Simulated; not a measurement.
# Tl5S4PCl2, PBE: a self-consistent calculation at fixed positions

Program: an electronic-structure code (development build), plane waves with its own PAW datasets. The cell is a known structure type with other elements put in, then strained and with its atoms displaced. It was generated, and needn't be a real material.

## Input

Lengths are in Å, energies in eV and positions fractional. Keys for the starting density, mixing and convergence are left out.

```yaml
crystal:
  lattice:
    - [-7.934134, 0.047384, 0.003282]
    - [-0.002779, -0.057356, 6.707876]
    - [-0.03696, 6.016938, 3.303091]
  atoms:
    - { symbol: Tl, position: [0.508288, 0.440096, 0.94768] }
    - { symbol: Tl, position: [0.806834, 0.714829, 0.367971] }
    - { symbol: Tl, position: [0.231885, 0.053323, 0.622418] }
    - { symbol: Tl, position: [0.211652, 0.693823, 0.367401] }
    - { symbol: Tl, position: [0.784531, 0.072891, 0.624675] }
    - { symbol: S, position: [0.024464, 0.423279, 0.694468] }
    - { symbol: S, position: [0.004933, 0.098176, 0.344835] }
    - { symbol: P, position: [0.022417, 0.462739, 0.003807] }
    - { symbol: S, position: [0.242672, 0.627912, 0.00643] }
    - { symbol: S, position: [0.779911, 0.630021, 0.999479] }
    - { symbol: Cl, position: [0.511837, 0.948511, 0.33454] }
    - { symbol: Cl, position: [0.515119, 0.292032, 0.660895] }
kpoints:
  mp_grid: { grid: [3, 3, 3], shift: [0.0, 0.0, 0.0] }
magnetization:
  spin_polarized: false
scf:
  occupations: { method: fermi_dirac }
  lower_state_search: "off"
hamiltonian:
  pseudopotentials: { kind: paw }
  xc: pbe
basis:
  ecutwfc: 420
```

## Result

- Free energy: -63744.8180 eV per cell, -5312.0682 eV per atom (its zero depends on the PAW datasets)
- Energy extrapolated to zero smearing: -63744.7338 eV per cell
- Valence electrons: 108
- k-points at the start of the run: 14
- Spin: not polarised

Electrons near each atom are the smooth valence density's integral over a sphere (radii in Å: Tl 1.40, S 1.32, P 1.39, Cl 1.28). The spheres may overlap, only waves up to 11 Å⁻¹ are summed, and the values aren't ionic charges.

| Atom | Electrons |
|---|---|
| Tl 1 | 11.32 |
| Tl 2 | 11.27 |
| Tl 3 | 11.30 |
| Tl 4 | 11.30 |
| Tl 5 | 11.30 |
| S 6 | 5.33 |
| S 7 | 5.34 |
| P 8 | 4.74 |
| S 9 | 5.49 |
| S 10 | 5.34 |
| Cl 11 | 6.18 |
| Cl 12 | 6.24 |

Long-wave Fourier components of the smooth valence density, as its integral over the cell times exp(-iG·r), in electrons:

| h k l | d, Å | Re | Im |
|---|---|---|---|
| 1 0 0 | 7.934 | 2.43 | -0.56 |
| 0 0 1 | 6.045 | -16.9 | 2.84 |
| 0 1 0 | 5.908 | -2.81 | 5.55 |
| 0 1 1 | 5.823 | -3.87 | 0.68 |
| 1 0 1 | 4.836 | -9.86 | -4.49 |
| 1 0 -1 | 4.781 | -9.48 | 4.92 |
| 1 -1 0 | 4.750 | 1.70 | -5.39 |
| 1 1 0 | 4.727 | 3.79 | 8.16 |
| 1 1 1 | 4.709 | 3.45 | 6.49 |
| 1 -1 -1 | 4.680 | 1.97 | -5.58 |
| 2 0 0 | 3.967 | -10.3 | -0.15 |
| 0 1 -1 | 3.480 | -44.1 | -3.44 |
| 0 1 2 | 3.429 | -35.0 | -11.0 |
| 0 2 1 | 3.354 | 2.18 | 25.4 |

This state isn't known to be the ground state.
